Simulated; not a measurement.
# Y4Zn4, r2SCAN: a self-consistent calculation at fixed positions

Program: an electronic-structure code (development build), plane waves with its own PAW datasets. The cell is a crystal's, with a point defect. It was generated, and needn't be a real material.

## Input

Lengths are in Å, energies in eV and positions fractional. Keys for the starting density, mixing and convergence are left out.

```yaml
crystal:
  lattice:
    - [3.590114, 3.54256, -3.545805]
    - [-3.531468, 3.399352, 3.461243]
    - [3.467898, -0.012958, 3.410631]
  atoms:
    - { symbol: "Y", position: [0.002012, 0.002159, 0.015006] }
    - { symbol: "Y", position: [0.499645, 0.497946, 0.003032] }
    - { symbol: "Y", position: [0.767977, 0.259411, 0.516607] }
    - { symbol: Zn, position: [0.257038, 0.734104, 0.477586] }
    - { symbol: Zn, position: [0.259014, 0.236147, 0.510488] }
    - { symbol: "Y", position: [0.755648, 0.77325, 0.506069] }
    - { symbol: Zn, position: [0.52345, 0.016286, 0.995427] }
    - { symbol: Zn, position: [0.000835, 0.509093, 0.020606] }
kpoints:
  mp_grid: { grid: [3, 3, 4], shift: [0.5, 0.0, 0.5] }
magnetization:
  spin_polarized: false
scf:
  occupations: { method: fermi_dirac }
  lower_state_search: "off"
hamiltonian:
  pseudopotentials: { kind: paw }
  xc: r2scan
basis:
  ecutwfc: 500
```

## Result

- Free energy: -28741.6135 eV per cell, -3592.7017 eV per atom (its zero depends on the PAW datasets)
- Energy extrapolated to zero smearing: -28741.5048 eV per cell
- Valence electrons: 92
- k-points at the start of the run: 18
- Spin: not polarised

Electrons near each atom are the smooth valence density's integral over a sphere (radii in Å: Y 1.40, Zn 1.40). The spheres may overlap, only waves up to 11 Å⁻¹ are summed, and the values aren't ionic charges.

| Atom | Electrons |
|---|---|
| Y 1 | 9.02 |
| Y 2 | 8.97 |
| Y 3 | 9.01 |
| Zn 4 | 11.12 |
| Zn 5 | 11.29 |
| Y 6 | 9.18 |
| Zn 7 | 11.29 |
| Zn 8 | 11.30 |

Long-wave Fourier components of the smooth valence density, as its integral over the cell times exp(-iG·r), in electrons:

| h k l | d, Å | Re | Im |
|---|---|---|---|
| 1 0 0 | 5.778 | 0.33 | -2.72 |
| 0 1 0 | 5.623 | 0.59 | -0.82 |
| 1 -1 0 | 4.993 | -4.61 | 1.20 |
| 0 0 1 | 4.863 | 0.04 | -1.57 |
| 1 0 1 | 3.730 | -1.70 | 5.16 |
| 1 0 -1 | 3.712 | 1.66 | 8.92 |
| 0 1 -1 | 3.704 | -2.88 | -1.68 |
| 0 1 1 | 3.653 | 2.03 | 0.67 |
| 1 -1 1 | 3.513 | -5.92 | 0.55 |
| 1 1 0 | 3.470 | -5.82 | 3.05 |
| 1 -1 -1 | 3.455 | -6.26 | -2.78 |
| 2 -1 0 | 3.036 | -1.51 | -1.88 |
| 1 -2 0 | 2.968 | 5.30 | 7.04 |
| 2 0 0 | 2.889 | -0.19 | 0.59 |

This state isn't known to be the ground state.
